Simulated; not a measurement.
# TmF2, r2SCAN +U with spin-orbit coupling: a self-consistent calculation at fixed positions

Program: an electronic-structure code (development build), plane waves with its own PAW datasets. The cell is a known structure type with other elements put in, at an estimated volume, with no exact symmetry. It was generated, and needn't be a real material.

## Input

Lengths are in Å, energies in eV and positions fractional. Keys for the starting density, mixing and convergence are left out.

```yaml
crystal:
  lattice:
    - [0.0, 2.8651324, 2.8651324]
    - [2.8651324, 0.0, 2.8651324]
    - [2.8651324, 2.8651324, 0.0]
  atoms:
    - { symbol: Tm, position: [0.006254915, 0.013431666, 0.98671892] }
    - { symbol: F, position: [0.23984052, 0.241087491, 0.262406639] }
    - { symbol: F, position: [0.740611501, 0.744290489, 0.762073788] }
kpoints:
  mp_grid: { grid: [5, 5, 5], shift: [0.0, 0.0, 0.0] }
magnetization:
  noncollinear: true
  spin_orbit: true
scf:
  occupations: { method: fermi_dirac }
hamiltonian:
  pseudopotentials: { kind: paw_fr }
  xc: r2scan
  hubbard:
    projectors: all-electron-ortho-atomic
    sites: [{ species: Tm, l: f, u_eff: 6.31 }]
basis:
  ecutwfc: 500
```

## Result

- Free energy: -14523.2022 eV per cell, -4841.0674 eV per atom (its zero depends on the PAW datasets)
- Energy extrapolated to zero smearing: -14523.1289 eV per cell
- Valence electrons: 37
- k-points at the start of the run: 63
- Spin: spinor wavefunctions, with every site's spin moment under 0.01 μB

Electrons near each atom are the smooth valence density's integral over a sphere (radii in Å: Tm 1.40, F 0.96). The spheres may overlap, only waves up to 11 Å⁻¹ are summed, and the values aren't ionic charges.

| Atom | Electrons |
|---|---|
| Tm 1 | 20.82 |
| F 2 | 6.73 |
| F 3 | 6.73 |

Eigenvalues of the Hubbard occupation matrices (spin and orbital together):

- Tm 1 4f: 0.43 0.43 1.00 1.00 1.00 1.00 1.00 1.00 1.00 1.00 1.00 1.00 1.00 1.00

Long-wave Fourier components of the smooth valence density, as its integral over the cell times exp(-iG·r), in electrons:

| h k l | d, Å | Re | Im |
|---|---|---|---|
| 0 0 1 | 3.308 | 16.7 | 1.39 |
| 0 1 0 | 3.308 | 16.8 | -1.40 |
| 1 0 0 | 3.308 | 16.8 | -0.65 |
| 1 1 1 | 3.308 | 16.6 | -0.68 |
| 0 1 1 | 2.865 | 4.70 | 0.32 |
| 1 0 1 | 2.865 | 4.68 | 0.85 |
| 1 1 0 | 2.865 | 4.64 | -3.08 |
| 0 1 -1 | 2.026 | 19.9 | -0.99 |
| 1 0 -1 | 2.026 | 19.9 | -0.34 |
| 1 1 2 | 2.026 | 20.1 | 0.14 |
| 1 2 1 | 2.026 | 20.0 | -0.86 |
| 1 -1 0 | 2.026 | 20.1 | 0.66 |
| 2 1 1 | 2.026 | 20.0 | -0.20 |
| 0 1 2 | 1.728 | 9.95 | 0.83 |

A later search on this cell and these settings reached a state 650 meV per atom lower, so the state above isn't the ground state. An open f shell has many self-consistent states, and a run often ends in a higher one.
